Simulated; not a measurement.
# O2S2Cu2Pr2, PBE: a self-consistent calculation at fixed positions

Program: an electronic-structure code (development build), plane waves with its own PAW datasets. The cell is a crystal's, with a point defect. It was generated, and needn't be a real material.

## Input

Lengths are in Å, energies in eV and positions fractional. Keys for the starting density, mixing and convergence are left out.

```yaml
crystal:
  lattice:
    - [3.865511, 0.031087, 0.015758]
    - [0.031087, 3.992728, 0.088708]
    - [0.033738, 0.189928, 8.551599]
  atoms:
    - { symbol: O, position: [0.748639, 0.240583, 0.998521] }
    - { symbol: O, position: [0.253052, 0.752367, 0.999236] }
    - { symbol: S, position: [0.243972, 0.255448, 0.678832] }
    - { symbol: Cu, position: [0.732396, 0.746307, 0.322957] }
    - { symbol: Pr, position: [0.260633, 0.238712, 0.14889] }
    - { symbol: Pr, position: [0.75848, 0.738165, 0.855637] }
    - { symbol: S, position: [0.74487, 0.253034, 0.499456] }
    - { symbol: Cu, position: [0.240854, 0.748465, 0.505435] }
kpoints:
  mp_grid: { grid: [5, 5, 2], shift: [0.0, 0.5, 0.0] }
magnetization:
  spin_polarized: false
scf:
  occupations: { method: fermi_dirac }
  lower_state_search: "off"
hamiltonian:
  pseudopotentials: { kind: paw }
  xc: pbe
basis:
  ecutwfc: 420
```

## Result

- Free energy: -30064.2236 eV per cell, -3758.0280 eV per atom (its zero depends on the PAW datasets)
- Energy extrapolated to zero smearing: -30063.8429 eV per cell
- Valence electrons: 88
- k-points at the start of the run: 26
- Spin: not polarised

Electrons near each atom are the smooth valence density's integral over a sphere (radii in Å: O 0.95, S 1.32, Cu 1.40, Pr 1.40). The spheres may overlap, only waves up to 11 Å⁻¹ are summed, and the values aren't ionic charges.

| Atom | Electrons |
|---|---|
| O 1 | 5.69 |
| O 2 | 5.69 |
| S 3 | 5.38 |
| Cu 4 | 18.53 |
| Pr 5 | 10.48 |
| Pr 6 | 10.49 |
| S 7 | 5.24 |
| Cu 8 | 18.46 |

Long-wave Fourier components of the smooth valence density, as the integral over the cell of the density times exp(-iG·r), in electrons:

| h k l | d, Å | Re | Im |
|---|---|---|---|
| 0 0 1 | 8.545 | -8.60 | -11.1 |
| 0 0 2 | 4.272 | 13.9 | 9.25 |
| 0 1 0 | 3.989 | -0.37 | 24.8 |
| 1 0 0 | 3.865 | -1.08 | -0.12 |
| 0 1 1 | 3.678 | 6.26 | -18.3 |
| 0 1 -1 | 3.555 | -4.85 | -17.0 |
| 1 0 1 | 3.531 | 6.21 | 9.37 |
| 1 0 -1 | 3.512 | -6.76 | 4.66 |
| 0 1 2 | 2.983 | -22.8 | 4.12 |
| 1 0 2 | 2.877 | -22.7 | -19.4 |
| 1 0 -2 | 2.856 | 25.6 | -17.8 |
| 0 1 -2 | 2.853 | 22.5 | 5.93 |
| 0 0 3 | 2.848 | -1.14 | 4.16 |
| 1 1 0 | 2.798 | -1.37 | -0.89 |

This state isn't known to be the ground state. Spin polarisation was switched off, and a magnetic state may lie much lower.
